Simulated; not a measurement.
# TbSmBi2O4, PBE: a self-consistent calculation at fixed positions

Program: an electronic-structure code (development build), plane waves with its own PAW datasets. The cell is a known structure type with other elements put in, then strained and with its atoms displaced. It was generated, and needn't be a real material.

## Input

Lengths are in Å, energies in eV and positions fractional. Keys for the starting density, mixing and convergence are left out.

```yaml
crystal:
  lattice:
    - [3.794229, -0.08086, 0.054041]
    - [-0.08086, 3.906846, -0.029237]
    - [0.127124, -0.068776, 9.328977]
  atoms:
    - { symbol: Tb, position: [0.968188, 0.025195, 0.499337] }
    - { symbol: Sm, position: [0.030475, 0.017691, 0.979789] }
    - { symbol: Bi, position: [0.54611, 0.526015, 0.73414] }
    - { symbol: Bi, position: [0.525331, 0.513492, 0.284997] }
    - { symbol: O, position: [0.459636, 0.038103, 0.837676] }
    - { symbol: O, position: [0.004769, 0.500608, 0.832084] }
    - { symbol: O, position: [0.506354, 0.992816, 0.154355] }
    - { symbol: O, position: [0.99187, 0.519572, 0.147761] }
kpoints:
  mp_grid: { grid: [5, 5, 2], shift: [0.5, 0.5, 0.5] }
magnetization:
  spin_polarized: false
scf:
  occupations: { method: fermi_dirac }
  lower_state_search: "off"
hamiltonian:
  pseudopotentials: { kind: paw }
  xc: pbe
basis:
  ecutwfc: 420
```

## Result

- Free energy: -45241.9425 eV per cell, -5655.2428 eV per atom (its zero depends on the PAW datasets)
- Energy extrapolated to zero smearing: -45241.1647 eV per cell
- Valence electrons: 89
- k-points at the start of the run: 25
- Spin: not polarised

Electrons near each atom are the smooth valence density's integral over a sphere (radii in Å: Tb 1.40, Sm 1.40, Bi 1.40, O 0.95). The spheres may overlap, only waves up to 11 Å⁻¹ are summed, and the values aren't ionic charges.

| Atom | Electrons |
|---|---|
| Tb 1 | 16.93 |
| Sm 2 | 13.86 |
| Bi 3 | 13.09 |
| Bi 4 | 12.82 |
| O 5 | 5.77 |
| O 6 | 5.78 |
| O 7 | 5.60 |
| O 8 | 5.62 |

Long-wave Fourier components of the smooth valence density, as its integral over the cell times exp(-iG·r), in electrons:

| h k l | d, Å | Re | Im |
|---|---|---|---|
| 0 0 1 | 9.325 | 5.22 | 2.54 |
| 0 0 2 | 4.663 | -2.82 | 4.77 |
| 0 1 0 | 3.904 | 4.60 | -1.25 |
| 1 0 0 | 3.791 | 4.99 | 4.04 |
| 0 1 -1 | 3.619 | -0.99 | -0.28 |
| 0 1 1 | 3.583 | 1.07 | 1.27 |
| 1 0 1 | 3.546 | 0.73 | -3.98 |
| 1 0 -1 | 3.479 | -0.52 | -7.07 |
| 0 0 3 | 3.108 | -14.3 | -0.60 |
| 0 1 -2 | 3.014 | 32.8 | -5.00 |
| 1 0 2 | 2.982 | 35.8 | -1.73 |
| 0 1 2 | 2.973 | 36.1 | -3.76 |
| 1 0 -2 | 2.903 | 31.2 | -2.26 |
| 1 -1 0 | 2.778 | 16.0 | -0.56 |

This state isn't known to be the ground state.
